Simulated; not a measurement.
# F4TlLa2, a composed functional: a self-consistent calculation at fixed positions

Program: an electronic-structure code (development build), plane waves with its own PAW datasets. The cell is a known structure type with other elements put in, at an estimated volume. It was generated, and needn't be a real material.

## Input

Lengths are in Å, energies in eV and positions fractional. Keys for the starting density, mixing and convergence are left out.

```yaml
crystal:
  lattice:
    - [-2.908551, 2.932405, 0.0]
    - [2.908551, 0.0, 7.139909]
    - [2.908551, 2.932405, 0.0]
  atoms:
    - { symbol: F, position: [0.0, 0.0, 0.5] }
    - { symbol: F, position: [0.5, 0.0, 0.0] }
    - { symbol: F, position: [0.182, 0.364, 0.818] }
    - { symbol: F, position: [0.818, 0.636, 0.182] }
    - { symbol: Tl, position: [0.0, 0.0, 0.0] }
    - { symbol: La, position: [0.362, 0.724, 0.638] }
    - { symbol: La, position: [0.638, 0.276, 0.362] }
kpoints:
  mp_grid: { grid: [5, 3, 5], shift: [0.0, 0.0, 0.0] }
magnetization:
  spin_polarized: false
scf:
  occupations: { method: fermi_dirac }
  lower_state_search: "off"
hamiltonian:
  pseudopotentials: { kind: paw }
  xc: { exchange: r2scan, correlation: pbesol }
basis:
  ecutwfc: 500
```

## Result

- Free energy: -27268.7020 eV per cell, -3895.5289 eV per atom (its zero depends on the PAW datasets)
- Energy extrapolated to zero smearing: -27268.5870 eV per cell
- Valence electrons: 63
- k-points at the start of the run: 24
- Spin: not polarised

Electrons near each atom are the smooth valence density's integral over a sphere (radii in Å: F 0.96, Tl 1.40, La 1.40). The spheres may overlap, only waves up to 11 Å⁻¹ are summed, and the values aren't ionic charges.

| Atom | Electrons |
|---|---|
| F 1 | 6.87 |
| F 2 | 6.87 |
| F 3 | 6.71 |
| F 4 | 6.71 |
| Tl 5 | 11.86 |
| La 6 | 8.19 |
| La 7 | 8.19 |

Long-wave Fourier components of the smooth valence density, as its integral over the cell times exp(-iG·r), in electrons:

| h k l | d, Å | Re | Im |
|---|---|---|---|
| 0 1 0 | 7.140 | 13.1 | 0.00 |
| 0 0 1 | 3.967 | 6.43 | 0.00 |
| 0 1 1 | 3.967 | 6.43 | 0.00 |
| 1 0 0 | 3.967 | 6.43 | 0.00 |
| 1 -1 0 | 3.967 | 6.43 | 0.00 |
| 0 2 0 | 3.570 | 8.45 | 0.00 |
| 0 1 -1 | 3.119 | 3.81 | 0.00 |
| 0 2 1 | 3.119 | 3.81 | 0.00 |
| 1 1 0 | 3.119 | 3.81 | 0.00 |
| 1 -2 0 | 3.119 | 3.81 | 0.00 |
| 1 0 1 | 2.932 | 14.5 | 0.00 |
| 1 -1 -1 | 2.909 | 14.3 | 0.00 |
| 1 1 1 | 2.712 | -12.0 | 0.00 |
| 1 -1 1 | 2.712 | -12.0 | 0.00 |

This state isn't known to be the ground state.
